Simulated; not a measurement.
# Ca2Mn2Ni4, PBE: a self-consistent calculation at fixed positions

Program: an electronic-structure code (development build), plane waves with its own PAW datasets. The cell is a known structure type with other elements put in, then strained and with its atoms displaced. It was generated, and needn't be a real material.

## Input

Lengths are in Å, energies in eV and positions fractional. Keys for the starting density, mixing and convergence are left out.

```yaml
crystal:
  lattice:
    - [3.956005, -0.077841, 0.020585]
    - [-0.077841, 3.828506, 0.055292]
    - [0.050685, 0.13614, 9.491843]
  atoms:
    - { symbol: Ca, position: [0.000417, 0.51204, 0.726801] }
    - { symbol: Ca, position: [0.500711, 0.979476, 0.31136] }
    - { symbol: Mn, position: [0.994966, 0.04659, 0.001902] }
    - { symbol: Mn, position: [0.468879, 0.545278, 0.986071] }
    - { symbol: Ni, position: [0.021163, 0.999286, 0.493654] }
    - { symbol: Ni, position: [0.468043, 0.501945, 0.496611] }
    - { symbol: Ni, position: [0.004129, 0.498015, 0.174138] }
    - { symbol: Ni, position: [0.510175, 0.006452, 0.815407] }
kpoints:
  mp_grid: { grid: [5, 5, 2], shift: [0.5, 0.5, 0.0] }
magnetization:
  spin_polarized: false
scf:
  occupations: { method: gaussian, width: 0.0154 }
  lower_state_search: "off"
hamiltonian:
  pseudopotentials: { kind: paw }
  xc: pbe
basis:
  ecutwfc: 420
```

## Result

- Free energy: -34785.1361 eV per cell, -4348.1420 eV per atom (its zero depends on the PAW datasets)
- Energy extrapolated to zero smearing: -34785.1357 eV per cell
- Valence electrons: 122
- k-points at the start of the run: 26
- Spin: not polarised

Electrons near each atom are the smooth valence density's integral over a sphere (radii in Å: Ca 1.40, Mn 1.40, Ni 1.38). The spheres may overlap, only waves up to 11 Å⁻¹ are summed, and the values aren't ionic charges.

| Atom | Electrons |
|---|---|
| Ca 1 | 8.58 |
| Ca 2 | 8.71 |
| Mn 3 | 14.30 |
| Mn 4 | 14.30 |
| Ni 5 | 17.37 |
| Ni 6 | 17.38 |
| Ni 7 | 17.40 |
| Ni 8 | 17.50 |

Long-wave Fourier components of the smooth valence density, as its integral over the cell times exp(-iG·r), in electrons:

| h k l | d, Å | Re | Im |
|---|---|---|---|
| 0 0 1 | 9.488 | 3.94 | 1.09 |
| 0 0 2 | 4.744 | 24.4 | 5.71 |
| 1 0 0 | 3.953 | 0.41 | -6.46 |
| 0 1 0 | 3.825 | -0.06 | 0.75 |
| 1 0 1 | 3.664 | 1.39 | -12.3 |
| 1 0 -1 | 3.635 | 3.61 | 18.7 |
| 0 1 1 | 3.584 | -2.00 | 11.7 |
| 0 1 -1 | 3.512 | -2.63 | -13.9 |
| 0 0 3 | 3.163 | -26.0 | -5.81 |
| 1 0 2 | 3.054 | 0.18 | -35.0 |
| 0 1 2 | 3.021 | -0.63 | 24.8 |
| 1 0 -2 | 3.020 | 0.82 | 21.5 |
| 0 1 -2 | 2.936 | 0.74 | -25.1 |
| 1 -1 0 | 2.806 | 7.18 | 9.90 |

This state isn't known to be the ground state.
